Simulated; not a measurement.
# Al3Y3C2Ni, r2SCAN: a self-consistent calculation at fixed positions

Program: an electronic-structure code (development build), plane waves with its own PAW datasets. The cell is a known structure type with other elements put in, then strained and with its atoms displaced. It was generated, and needn't be a real material.

## Input

Lengths are in Å, energies in eV and positions fractional. Keys for the starting density, mixing and convergence are left out.

```yaml
crystal:
  lattice:
    - [3.213965, 5.756726, 0.055922]
    - [-3.329185, 5.823248, 0.072473]
    - [-0.009901, 0.044346, 3.803734]
  atoms:
    - { symbol: Al, position: [0.249006, 0.763986, 0.491438] }
    - { symbol: Al, position: [0.740195, 0.029813, 0.562111] }
    - { symbol: Al, position: [0.984075, 0.252495, 0.419948] }
    - { symbol: "Y", position: [0.55836, 0.437548, 0.048693] }
    - { symbol: "Y", position: [0.385703, 0.018553, 0.102785] }
    - { symbol: "Y", position: [0.008712, 0.570371, 0.934232] }
    - { symbol: C, position: [0.326179, 0.305868, 0.496265] }
    - { symbol: C, position: [0.645001, 0.625519, 0.448398] }
    - { symbol: Ni, position: [0.009222, 0.98174, 0.079661] }
kpoints:
  mp_grid: { grid: [3, 3, 5], shift: [0.5, 0.5, 0.5] }
magnetization:
  spin_polarized: false
scf:
  occupations: { method: gaussian, width: 0.1293 }
  lower_state_search: "off"
hamiltonian:
  pseudopotentials: { kind: paw }
  xc: r2scan
basis:
  ecutwfc: 500
```

## Result

- Free energy: -19549.1252 eV per cell, -2172.1250 eV per atom (its zero depends on the PAW datasets)
- Energy extrapolated to zero smearing: -19549.1029 eV per cell
- Valence electrons: 68
- k-points at the start of the run: 23
- Spin: not polarised

Electrons near each atom are the smooth valence density's integral over a sphere (radii in Å: Al 1.40, Y 1.40, C 1.06, Ni 1.38). The spheres may overlap, only waves up to 11 Å⁻¹ are summed, and the values aren't ionic charges.

| Atom | Electrons |
|---|---|
| Al 1 | 2.54 |
| Al 2 | 2.23 |
| Al 3 | 2.52 |
| Y 4 | 9.15 |
| Y 5 | 9.19 |
| Y 6 | 8.97 |
| C 7 | 3.56 |
| C 8 | 3.58 |
| Ni 9 | 18.16 |

Long-wave Fourier components of the smooth valence density, as its integral over the cell times exp(-iG·r), in electrons:

| h k l | d, Å | Re | Im |
|---|---|---|---|
| 1 1 0 | 5.788 | 10.1 | -0.71 |
| 0 1 0 | 5.745 | 7.70 | 0.10 |
| 1 0 0 | 5.647 | 8.68 | -4.16 |
| 0 0 1 | 3.803 | 22.3 | -11.9 |
| 1 2 0 | 3.353 | 11.2 | -3.43 |
| 2 1 0 | 3.295 | 9.51 | 11.4 |
| 1 -1 0 | 3.271 | 13.4 | -12.3 |
| 1 1 1 | 3.212 | 6.66 | -6.34 |
| 0 1 1 | 3.194 | 8.05 | -8.08 |
| 1 0 1 | 3.165 | 9.63 | -1.88 |
| 0 1 -1 | 3.149 | 10.0 | 11.4 |
| 1 1 -1 | 3.146 | 14.6 | 8.76 |
| 1 0 -1 | 3.144 | 12.7 | -1.46 |
| 2 2 0 | 2.894 | 20.1 | 0.47 |

This state isn't known to be the ground state.
